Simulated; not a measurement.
# Se4HfMo2, r2SCAN with spin-orbit coupling: a self-consistent calculation at fixed positions

Program: an electronic-structure code (development build), plane waves with its own PAW datasets. The cell is a known structure type with other elements put in, at an estimated volume. It was generated, and needn't be a real material.

## Input

Lengths are in Å, energies in eV and positions fractional. Keys for the starting density, mixing and convergence are left out.

```yaml
crystal:
  lattice:
    - [0.0, 3.462027, 0.0]
    - [6.364523, 0.0, 0.0]
    - [-2.865341, 1.731013, -6.234515]
  atoms:
    - { symbol: Se, position: [0.3675, 0.9726, 0.265] }
    - { symbol: Se, position: [0.6325, 0.0274, 0.735] }
    - { symbol: Hf, position: [0.0, 0.0, 0.0] }
    - { symbol: Se, position: [0.8938, 0.4493, 0.2124] }
    - { symbol: Se, position: [0.1062, 0.5507, 0.7876] }
    - { symbol: Mo, position: [0.2561, 0.6904, 0.4878], spin: 2, spin_axis: [-0.40491, 0.24462, -0.88103] }
    - { symbol: Mo, position: [0.7439, 0.3096, 0.5122], spin: 2, spin_axis: [-0.40491, 0.24462, -0.88103] }
kpoints:
  mp_grid: { grid: [5, 3, 3], shift: [0.0, 0.0, 0.0] }
magnetization:
  noncollinear: true
  spin_orbit: true
scf:
  occupations: { method: fermi_dirac }
hamiltonian:
  pseudopotentials: { kind: paw_fr }
  xc: r2scan
basis:
  ecutwfc: 500
```

## Result

- Free energy: -47535.2462 eV per cell, -6790.7495 eV per atom (its zero depends on the PAW datasets)
- Energy extrapolated to zero smearing: -47535.1681 eV per cell
- Valence electrons: 118
- k-points at the start of the run: 23
- Spin: spinor wavefunctions
- Total spin moment of the cell: about (0.0, 0.0, -0.1) μB

Electrons near each atom are the smooth valence density's integral over a sphere (radii in Å: Se 1.40, Hf 1.40, Mo 1.40). The spheres may overlap, only waves up to 11 Å⁻¹ are summed, and the values aren't ionic charges. The spin moments are the program's own, under a smooth weight round each atom that overlaps its neighbours', so an atom can show some of a neighbour's spin and they needn't add up to the total.

| Atom | Electrons | Spin moment (x, y, z), μB |
|---|---|---|
| Se 1 | 15.33 | 0.00, 0.00, 0.00 |
| Se 2 | 15.33 | 0.00, 0.00, 0.00 |
| Hf 3 | 24.29 | 0.00, 0.00, -0.01 |
| Se 4 | 15.29 | 0.00, 0.00, 0.00 |
| Se 5 | 15.29 | 0.00, 0.00, 0.00 |
| Mo 6 | 12.60 | -0.01, 0.00, -0.01 |
| Mo 7 | 12.60 | -0.01, 0.00, -0.01 |

Long-wave Fourier components of the smooth valence density, as its integral over the cell times exp(-iG·r), in electrons:

| h k l | d, Å | Re | Im |
|---|---|---|---|
| 0 0 1 | 6.234 | 3.42 | 0.00 |
| 0 1 0 | 5.783 | 15.3 | 0.00 |
| 0 1 -1 | 5.550 | 24.4 | 0.00 |
| 0 1 1 | 3.562 | 16.4 | 0.00 |
| 0 1 -2 | 3.401 | 16.0 | 0.00 |
| 1 0 0 | 3.336 | 20.5 | 0.00 |
| 1 0 1 | 3.336 | 20.5 | 0.00 |
| 0 2 -1 | 3.178 | 12.3 | 0.00 |
| 0 0 2 | 3.117 | -8.29 | 0.00 |
| 1 1 0 | 3.040 | 8.38 | 0.00 |
| 1 -1 1 | 3.040 | 8.38 | 0.00 |
| 0 2 0 | 2.892 | 43.4 | 0.00 |
| 0 2 -2 | 2.775 | -33.4 | 0.00 |
| 1 -1 0 | 2.759 | -31.9 | 0.00 |

This state isn't known to be the ground state.
